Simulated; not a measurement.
# TlRu, r2SCAN: a self-consistent calculation at fixed positions

Program: an electronic-structure code (development build), plane waves with its own PAW datasets. The cell is a known structure type with other elements put in, then strained and with its atoms displaced. It was generated, and needn't be a real material.

## Input

Lengths are in Å, energies in eV and positions fractional. Keys for the starting density, mixing and convergence are left out.

```yaml
crystal:
  lattice:
    - [0.008278, 2.561718, 2.615145]
    - [2.570779, 0.015582, 2.60784]
    - [2.621184, 2.604819, -0.034823]
  atoms:
    - { symbol: Tl, position: [0.047033, 0.960329, 0.988131] }
    - { symbol: Ru, position: [0.446875, 0.578816, 0.492361] }
kpoints:
  mp_grid: { grid: [6, 6, 6], shift: [0.5, 0.5, 0.0] }
magnetization:
  spin_polarized: false
scf:
  occupations: { method: fermi_dirac }
  lower_state_search: "off"
hamiltonian:
  pseudopotentials: { kind: paw }
  xc: r2scan
basis:
  ecutwfc: 500
```

## Result

- Free energy: -17345.7468 eV per cell, -8672.8734 eV per atom (its zero depends on the PAW datasets)
- Energy extrapolated to zero smearing: -17345.6995 eV per cell
- Valence electrons: 29
- k-points at the start of the run: 108
- Spin: not polarised

Electrons near each atom are the smooth valence density's integral over a sphere (radii in Å: Tl 1.40, Ru 1.40). The spheres may overlap, only waves up to 11 Å⁻¹ are summed, and the values aren't ionic charges.

| Atom | Electrons |
|---|---|
| Tl 1 | 11.93 |
| Ru 2 | 15.53 |

Long-wave Fourier components of the smooth valence density, as its integral over the cell times exp(-iG·r), in electrons:

| h k l | d, Å | Re | Im |
|---|---|---|---|
| 0 0 1 | 3.050 | -2.86 | 0.05 |
| 1 1 1 | 2.997 | -2.77 | 1.30 |
| 1 0 0 | 2.983 | -2.58 | -5.21 |
| 0 1 0 | 2.972 | -1.85 | 6.32 |
| 1 1 0 | 2.628 | 14.3 | -1.64 |
| 0 1 1 | 2.591 | 13.0 | -1.80 |
| 1 0 1 | 2.575 | 13.3 | 1.85 |
| 1 0 -1 | 1.860 | 7.98 | 0.26 |
| 0 1 -1 | 1.849 | 7.54 | -2.07 |
| 1 1 2 | 1.847 | 8.24 | 0.00 |
| 1 2 1 | 1.831 | 7.14 | -1.99 |
| 2 1 1 | 1.830 | 7.92 | 0.26 |
| 1 -1 0 | 1.806 | 5.90 | 1.99 |
| 1 1 -1 | 1.595 | -1.32 | 0.47 |

This state isn't known to be the ground state.
